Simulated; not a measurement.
# SmIr5, PBE: a self-consistent calculation at fixed positions

Program: an electronic-structure code (development build), plane waves with its own PAW datasets. The cell is disordered. It was generated, and needn't be a real material.

## Input

Lengths are in Å, energies in eV and positions fractional. Keys for the starting density, mixing and convergence are left out.

```yaml
crystal:
  lattice:
    - [5.023009, 0.090648, 1.08473]
    - [-0.999089, 4.745578, -0.190178]
    - [0.252569, -0.332321, 4.85374]
  atoms:
    - { symbol: Sm, position: [0.918477, 0.127341, 0.948887] }
    - { symbol: Ir, position: [0.250989, 0.354042, 0.349455] }
    - { symbol: Ir, position: [0.720189, 0.562972, 0.725522] }
    - { symbol: Ir, position: [0.237783, 0.683664, 0.907713] }
    - { symbol: Ir, position: [0.179031, 0.848415, 0.434305] }
    - { symbol: Ir, position: [0.736006, 0.626098, 0.232674] }
kpoints:
  mp_grid: { grid: [4, 4, 4], shift: [0.5, 0.0, 0.0] }
magnetization:
  spin_polarized: false
scf:
  occupations: { method: fermi_dirac }
  lower_state_search: "off"
hamiltonian:
  pseudopotentials: { kind: paw }
  xc: pbe
basis:
  ecutwfc: 420
```

## Result

- Free energy: -67914.7549 eV per cell, -11319.1258 eV per atom (its zero depends on the PAW datasets)
- Energy extrapolated to zero smearing: -67914.3610 eV per cell
- Valence electrons: 101
- k-points at the start of the run: 32
- Spin: not polarised

Electrons near each atom are the smooth valence density's integral over a sphere (radii in Å: Sm 1.40, Ir 1.40). The spheres may overlap, only waves up to 11 Å⁻¹ are summed, and the values aren't ionic charges.

| Atom | Electrons |
|---|---|
| Sm 1 | 13.93 |
| Ir 2 | 16.06 |
| Ir 3 | 16.14 |
| Ir 4 | 16.06 |
| Ir 5 | 16.21 |
| Ir 6 | 16.25 |

Long-wave Fourier components of the smooth valence density, as its integral over the cell times exp(-iG·r), in electrons:

| h k l | d, Å | Re | Im |
|---|---|---|---|
| 1 0 0 | 4.892 | 13.8 | -6.61 |
| 0 1 0 | 4.751 | -19.4 | 18.8 |
| 0 0 1 | 4.693 | 1.89 | -5.19 |
| 1 0 1 | 3.893 | -3.86 | 11.7 |
| 1 -1 0 | 3.738 | 10.9 | -6.67 |
| 0 1 -1 | 3.462 | 4.74 | -1.25 |
| 1 -1 1 | 3.344 | -7.84 | 5.06 |
| 0 1 1 | 3.228 | -1.87 | -0.70 |
| 1 1 0 | 3.152 | 10.9 | -11.1 |
| 1 0 -1 | 3.037 | 11.6 | 9.23 |
| 1 1 1 | 2.762 | 13.6 | 13.1 |
| 1 -1 -1 | 2.631 | -4.13 | 23.2 |
| 1 1 -1 | 2.493 | 4.75 | -11.3 |
| 2 0 0 | 2.446 | -31.8 | -5.57 |

This state isn't known to be the ground state.
